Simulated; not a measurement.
# F6ZrPd, PBE +U: a self-consistent calculation at fixed positions

Program: an electronic-structure code (development build), plane waves with its own PAW datasets. The cell is a known structure type with other elements put in, at an estimated volume. It was generated, and needn't be a real material.

## Input

Lengths are in Å, energies in eV and positions fractional. Keys for the starting density, mixing and convergence are left out.

```yaml
crystal:
  lattice:
    - [4.935783, 0.0, 0.0]
    - [-2.467892, 4.274515, 0.0]
    - [-2.467892, 1.424838, 4.660497]
  atoms:
    - { symbol: F, position: [0.25, 0.083, 0.751] }
    - { symbol: F, position: [0.917, 0.416, 0.751] }
    - { symbol: F, position: [0.584, 0.75, 0.751] }
    - { symbol: F, position: [0.75, 0.917, 0.249] }
    - { symbol: F, position: [0.083, 0.584, 0.249] }
    - { symbol: F, position: [0.416, 0.25, 0.249] }
    - { symbol: Zr, position: [0.5, 0.5, 0.5] }
    - { symbol: Pd, position: [0.0, 0.0, 0.0], spin: 1.0 }
kpoints:
  mp_grid: { grid: [5, 5, 4], shift: [0.5, 0.5, 0.0] }
magnetization:
  spin_polarized: true
scf:
  occupations: { method: gaussian, width: 0.017 }
hamiltonian:
  pseudopotentials: { kind: paw }
  xc: pbe
  hubbard:
    projectors: all-electron-ortho-atomic
    sites: [{ species: Pd, l: d, u_eff: 2.14 }]
    double_counting: amf
basis:
  ecutwfc: 420
```

## Result

- Free energy: -16011.2502 eV per cell, -2001.4063 eV per atom (its zero depends on the PAW datasets)
- Energy extrapolated to zero smearing: -16011.2502 eV per cell
- Valence electrons: 72
- k-points at the start of the run: 51
- Spin: collinear
- Total spin moment of the cell: about 2.0 μB

Electrons near each atom are the smooth valence density's integral over a sphere (radii in Å: F 0.96, Zr 1.40, Pd 1.40). The spheres may overlap, only waves up to 11 Å⁻¹ are summed, and the values aren't ionic charges. The spin moments are the program's own, from other spheres that don't overlap.

| Atom | Electrons | Spin moment, μB |
|---|---|---|
| F 1 | 6.77 | 0.06 |
| F 2 | 6.77 | 0.06 |
| F 3 | 6.77 | 0.06 |
| F 4 | 6.77 | 0.06 |
| F 5 | 6.77 | 0.06 |
| F 6 | 6.77 | 0.06 |
| Zr 7 | 10.47 | 0.03 |
| Pd 8 | 17.60 | 1.34 |

Eigenvalues of the Hubbard occupation matrices (spin up; spin down):

- Pd 8 4d: 0.97 0.97 0.99 0.99 0.99; 0.24 0.24 0.99 0.99 0.99

Long-wave Fourier components of the smooth valence density, as its integral over the cell times exp(-iG·r), in electrons:

| h k l | d, Å | Re | Im |
|---|---|---|---|
| 0 0 1 | 4.660 | 6.52 | 0.00 |
| 1 0 0 | 4.088 | 6.22 | 0.00 |
| 1 -1 -1 | 4.088 | 6.23 | 0.00 |
| 0 1 0 | 4.088 | 6.22 | 0.00 |
| 1 -1 0 | 3.647 | 20.0 | 0.00 |
| 0 1 1 | 3.647 | 20.0 | 0.00 |
| 1 0 -1 | 3.647 | 20.0 | 0.00 |
| 1 0 1 | 2.706 | 15.7 | 0.00 |
| 1 -1 -2 | 2.706 | 15.7 | 0.00 |
| 0 1 -1 | 2.706 | 15.7 | 0.00 |
| 1 -2 -1 | 2.468 | -0.20 | 0.00 |
| 2 -1 -1 | 2.468 | -0.20 | 0.00 |
| 1 1 0 | 2.468 | -0.20 | 0.00 |
| 0 1 2 | 2.340 | 4.92 | 0.00 |

This state isn't known to be the ground state.
